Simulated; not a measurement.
# Ni4N2, a composed functional: a self-consistent calculation at fixed positions

Program: an electronic-structure code (development build), plane waves with its own PAW datasets. The cell is a known structure type with other elements put in, then strained and with its atoms displaced. It was generated, and needn't be a real material.

## Input

Lengths are in Å, energies in eV and positions fractional. Keys for the starting density, mixing and convergence are left out.

```yaml
crystal:
  lattice:
    - [0.074531, 3.006171, 2.983386]
    - [2.946921, -0.022912, 3.080829]
    - [2.866902, 3.023595, 0.057107]
  atoms:
    - { symbol: Ni, position: [0.628641, 0.624692, 0.620073] }
    - { symbol: Ni, position: [0.117871, 0.617031, 0.633421] }
    - { symbol: Ni, position: [0.621654, 0.620952, 0.130128] }
    - { symbol: Ni, position: [0.624075, 0.120701, 0.621107] }
    - { symbol: "N", position: [0.01726, 0.988485, 0.991066] }
    - { symbol: "N", position: [0.246768, 0.260448, 0.24213] }
kpoints:
  mp_grid: { grid: [5, 5, 5], shift: [0.5, 0.0, 0.5] }
magnetization:
  spin_polarized: false
scf:
  occupations: { method: gaussian, width: 0.0156 }
  lower_state_search: "off"
hamiltonian:
  pseudopotentials: { kind: paw }
  xc:
    exchange: { pbe: { weight: 1.0, kappa: 0.763, mu: 0.1307 } }
    correlation: lda
basis:
  ecutwfc: 420
```

## Result

- Free energy: -24087.9336 eV per cell, -4014.6556 eV per atom (its zero depends on the PAW datasets)
- Energy extrapolated to zero smearing: -24087.9328 eV per cell
- Valence electrons: 82
- k-points at the start of the run: 63
- Spin: not polarised

Electrons near each atom are the smooth valence density's integral over a sphere (radii in Å: Ni 1.38, N 1.02). The spheres may overlap, only waves up to 11 Å⁻¹ are summed, and the values aren't ionic charges.

| Atom | Electrons |
|---|---|
| Ni 1 | 18.93 |
| Ni 2 | 19.22 |
| Ni 3 | 19.16 |
| Ni 4 | 18.85 |
| N 5 | 4.43 |
| N 6 | 4.42 |

Long-wave Fourier components of the smooth valence density, as its integral over the cell times exp(-iG·r), in electrons:

| h k l | d, Å | Re | Im |
|---|---|---|---|
| 0 1 0 | 3.500 | -17.6 | 16.6 |
| 1 1 1 | 3.466 | -15.8 | -17.8 |
| 0 0 1 | 3.373 | -16.8 | 16.5 |
| 1 0 0 | 3.348 | -16.2 | 16.7 |
| 1 0 1 | 3.026 | 0.79 | -0.36 |
| 1 1 0 | 3.000 | -1.39 | -0.02 |
| 0 1 1 | 2.867 | -0.22 | 0.43 |
| 0 1 -1 | 2.145 | 4.44 | -0.07 |
| 1 2 1 | 2.129 | 4.47 | 0.47 |
| 2 1 1 | 2.116 | 4.42 | 0.14 |
| 1 -1 0 | 2.083 | 4.30 | -0.24 |
| 1 1 2 | 2.080 | 4.29 | 0.80 |
| 1 0 -1 | 2.020 | 4.15 | -2.75 |
| 1 2 0 | 1.837 | 15.9 | 15.3 |

This state isn't known to be the ground state.
